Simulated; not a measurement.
# Ba2CaMoO6, PBE: a self-consistent calculation at fixed positions

Program: an electronic-structure code (development build), plane waves with its own PAW datasets. The cell is strained, with displaced atoms. It was generated, and needn't be a real material.

## Input

Lengths are in Å, energies in eV and positions fractional. Keys for the starting density, mixing and convergence are left out.

```yaml
crystal:
  lattice:
    - [0.006359, 4.182861, 4.177414]
    - [4.189307, -0.000192, 4.183965]
    - [4.195992, 4.196098, -0.006878]
  atoms:
    - { symbol: Ba, position: [0.255603, 0.247756, 0.264149] }
    - { symbol: Ba, position: [0.764368, 0.745915, 0.744165] }
    - { symbol: Ca, position: [0.004558, 0.978874, 0.011382] }
    - { symbol: Mo, position: [0.513541, 0.484317, 0.499694] }
    - { symbol: O, position: [0.737595, 0.250649, 0.261221] }
    - { symbol: O, position: [0.262304, 0.726183, 0.267582] }
    - { symbol: O, position: [0.252274, 0.7134, 0.750778] }
    - { symbol: O, position: [0.71575, 0.281435, 0.74363] }
    - { symbol: O, position: [0.267714, 0.260151, 0.724506] }
    - { symbol: O, position: [0.735389, 0.755444, 0.265169] }
kpoints:
  mp_grid: { grid: [4, 4, 4], shift: [0.5, 0.0, 0.0] }
magnetization:
  spin_polarized: false
scf:
  occupations: { method: fermi_dirac }
  lower_state_search: "off"
hamiltonian:
  pseudopotentials: { kind: paw }
  xc: pbe
basis:
  ecutwfc: 420
```

## Result

- Free energy: -22087.8780 eV per cell, -2208.7878 eV per atom (its zero depends on the PAW datasets)
- Energy extrapolated to zero smearing: -22087.8779 eV per cell
- Valence electrons: 80
- k-points at the start of the run: 32
- Spin: not polarised

Electrons near each atom are the smooth valence density's integral over a sphere (radii in Å: Ba 1.40, Ca 1.40, Mo 1.40, O 0.95). The spheres may overlap, only waves up to 11 Å⁻¹ are summed, and the values aren't ionic charges.

| Atom | Electrons |
|---|---|
| Ba 1 | 7.37 |
| Ba 2 | 7.36 |
| Ca 3 | 9.07 |
| Mo 4 | 13.24 |
| O 5 | 5.68 |
| O 6 | 5.67 |
| O 7 | 5.67 |
| O 8 | 5.70 |
| O 9 | 5.67 |
| O 10 | 5.67 |

Long-wave Fourier components of the smooth valence density, as its integral over the cell times exp(-iG·r), in electrons:

| h k l | d, Å | Re | Im |
|---|---|---|---|
| 0 0 1 | 4.846 | -6.24 | -0.59 |
| 0 1 0 | 4.836 | -6.27 | -0.01 |
| 1 1 1 | 4.835 | -3.86 | -0.09 |
| 1 0 0 | 4.825 | -5.67 | 0.46 |
| 1 0 1 | 4.189 | 16.8 | -0.71 |
| 0 1 1 | 4.189 | 16.5 | -0.11 |
| 1 1 0 | 4.184 | 16.4 | 3.98 |
| 1 1 2 | 2.967 | 10.8 | -1.07 |
| 0 1 -1 | 2.965 | 10.8 | 4.16 |
| 1 0 -1 | 2.961 | 10.8 | 0.04 |
| 1 2 1 | 2.960 | 10.9 | 0.07 |
| 1 -1 0 | 2.958 | 11.1 | -2.53 |
| 2 1 1 | 2.956 | 10.7 | -0.49 |
| 1 0 2 | 2.530 | 0.11 | -0.39 |

This state isn't known to be the ground state.
